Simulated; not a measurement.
# BeTe, PBE: a self-consistent calculation at fixed positions

Program: an electronic-structure code (development build), plane waves with its own PAW datasets. The system is an isolated atom, molecule or cluster in a periodic box.

## Input

Lengths are in Å, energies in eV and positions fractional. Keys for the starting density, mixing and convergence are left out.

```yaml
crystal:
  lattice:
    - [11.179384, 0.0, 0.0]
    - [0.0, 12.51563, 0.0]
    - [0.0, 0.0, 13.659027]
  atoms:
    - { symbol: Be, position: [0.866644, 0.927876, 0.839253] }
    - { symbol: Te, position: [0.83787, 0.788049, 0.97252] }
kpoints:
  mp_grid: { grid: [1, 1, 1], shift: [0.0, 0.0, 0.0] }
magnetization:
  spin_polarized: false
scf:
  occupations: { method: fermi_dirac }
  lower_state_search: "off"
hamiltonian:
  pseudopotentials: { kind: paw }
  xc: pbe
basis:
  ecutwfc: 420
```

## Result

- Free energy: -7068.4082 eV per cell, -3534.2041 eV per atom (its zero depends on the PAW datasets)
- Energy extrapolated to zero smearing: -7068.2879 eV per cell
- Valence electrons: 18
- k-points at the start of the run: 1
- Spin: not polarised

Electrons near each atom are the smooth valence density's integral over a sphere (radii in Å: Be 1.31, Te 1.40). The spheres may overlap, only waves up to 11 Å⁻¹ are summed, and the values aren't ionic charges.

| Atom | Electrons |
|---|---|
| Be 1 | 1.09 |
| Te 2 | 13.93 |

Long-wave Fourier components of the smooth valence density, as its integral over the cell times exp(-iG·r), in electrons:

| h k l | d, Å | Re | Im |
|---|---|---|---|
| 0 0 1 | 13.659 | 16.4 | 4.10 |
| 0 1 0 | 12.516 | 5.17 | 15.9 |
| 1 0 0 | 11.179 | 9.14 | 14.3 |
| 0 1 1 | 9.228 | 1.16 | 16.5 |
| 0 1 -1 | 9.228 | 7.48 | 13.2 |
| 1 0 1 | 8.651 | 5.13 | 15.3 |
| 1 0 -1 | 8.651 | 11.4 | 11.0 |
| 1 1 0 | 8.338 | -10.1 | 12.0 |
| 1 -1 0 | 8.338 | 15.5 | -4.03 |
| 1 1 1 | 7.117 | -12.6 | 9.32 |
| 1 1 -1 | 7.117 | -6.91 | 12.4 |
| 1 -1 1 | 7.117 | 14.6 | -0.64 |
| 1 -1 -1 | 7.117 | 13.8 | -7.48 |
| 0 0 2 | 6.830 | 12.9 | 6.13 |

This state isn't known to be the ground state.
